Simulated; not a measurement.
# Tl4In2F10, PBE: a self-consistent calculation at fixed positions

Program: an electronic-structure code (development build), plane waves with its own PAW datasets. The cell is a known structure type with other elements put in, at an estimated volume. It was generated, and needn't be a real material.

## Input

Lengths are in Å, energies in eV and positions fractional. Keys for the starting density, mixing and convergence are left out.

```yaml
crystal:
  lattice:
    - [5.171332, 4.235763, 0.0]
    - [5.171332, -4.235763, 0.0]
    - [0.0, 0.0, -7.66961]
  atoms:
    - { symbol: Tl, position: [0.49, 0.09, 0.0] }
    - { symbol: Tl, position: [0.51, 0.91, 0.5] }
    - { symbol: Tl, position: [0.09, 0.49, 0.0] }
    - { symbol: Tl, position: [0.91, 0.51, 0.5] }
    - { symbol: In, position: [0.0, 0.0, 0.75] }
    - { symbol: In, position: [0.0, 0.0, 0.25] }
    - { symbol: F, position: [0.23, 0.77, 0.75] }
    - { symbol: F, position: [0.77, 0.23, 0.25] }
    - { symbol: F, position: [0.77, 0.23, 0.75] }
    - { symbol: F, position: [0.23, 0.77, 0.25] }
    - { symbol: F, position: [0.033, 0.033, 0.0] }
    - { symbol: F, position: [0.967, 0.967, 0.5] }
    - { symbol: F, position: [0.19, 0.19, 0.71] }
    - { symbol: F, position: [0.81, 0.81, 0.21] }
    - { symbol: F, position: [0.19, 0.19, 0.29] }
    - { symbol: F, position: [0.81, 0.81, 0.79] }
kpoints:
  mp_grid: { grid: [3, 3, 3], shift: [0.0, 0.0, 0.0] }
magnetization:
  spin_polarized: false
scf:
  occupations: { method: fermi_dirac }
  lower_state_search: "off"
hamiltonian:
  pseudopotentials: { kind: paw }
  xc: pbe
basis:
  ecutwfc: 420
```

## Result

- Free energy: -65059.9699 eV per cell, -4066.2481 eV per atom (its zero depends on the PAW datasets)
- Energy extrapolated to zero smearing: -65059.9699 eV per cell
- Valence electrons: 148
- k-points at the start of the run: 8
- Spin: not polarised

Electrons near each atom are the smooth valence density's integral over a sphere (radii in Å: Tl 1.40, In 1.40, F 0.96). The spheres may overlap, only waves up to 11 Å⁻¹ are summed, and the values aren't ionic charges.

| Atom | Electrons |
|---|---|
| Tl 1 | 11.07 |
| Tl 2 | 11.07 |
| Tl 3 | 11.07 |
| Tl 4 | 11.07 |
| In 5 | 12.47 |
| In 6 | 12.47 |
| F 7 | 6.72 |
| F 8 | 6.72 |
| F 9 | 6.72 |
| F 10 | 6.72 |
| F 11 | 6.84 |
| F 12 | 6.84 |
| F 13 | 6.71 |
| F 14 | 6.71 |
| F 15 | 6.71 |
| F 16 | 6.71 |

Long-wave Fourier components of the smooth valence density, as its integral over the cell times exp(-iG·r), in electrons:

| h k l | d, Å | Re | Im |
|---|---|---|---|
| 0 1 0 | 6.554 | 45.3 | 0.00 |
| 1 0 0 | 6.554 | 45.3 | 0.00 |
| 1 1 0 | 5.171 | 4.32 | 0.00 |
| 0 1 1 | 4.982 | 0.00 | -8.50 |
| 0 1 -1 | 4.982 | 0.00 | -8.50 |
| 1 0 1 | 4.982 | 0.00 | -8.50 |
| 1 0 -1 | 4.982 | 0.00 | -8.50 |
| 1 1 1 | 4.288 | 0.00 | 16.8 |
| 1 1 -1 | 4.288 | 0.00 | 16.8 |
| 1 -1 0 | 4.236 | 2.68 | 0.00 |
| 0 0 2 | 3.835 | -17.6 | 0.00 |
| 0 1 2 | 3.310 | -17.6 | 0.00 |
| 0 1 -2 | 3.310 | -17.6 | 0.00 |
| 1 0 2 | 3.310 | -17.6 | 0.00 |

This state isn't known to be the ground state.
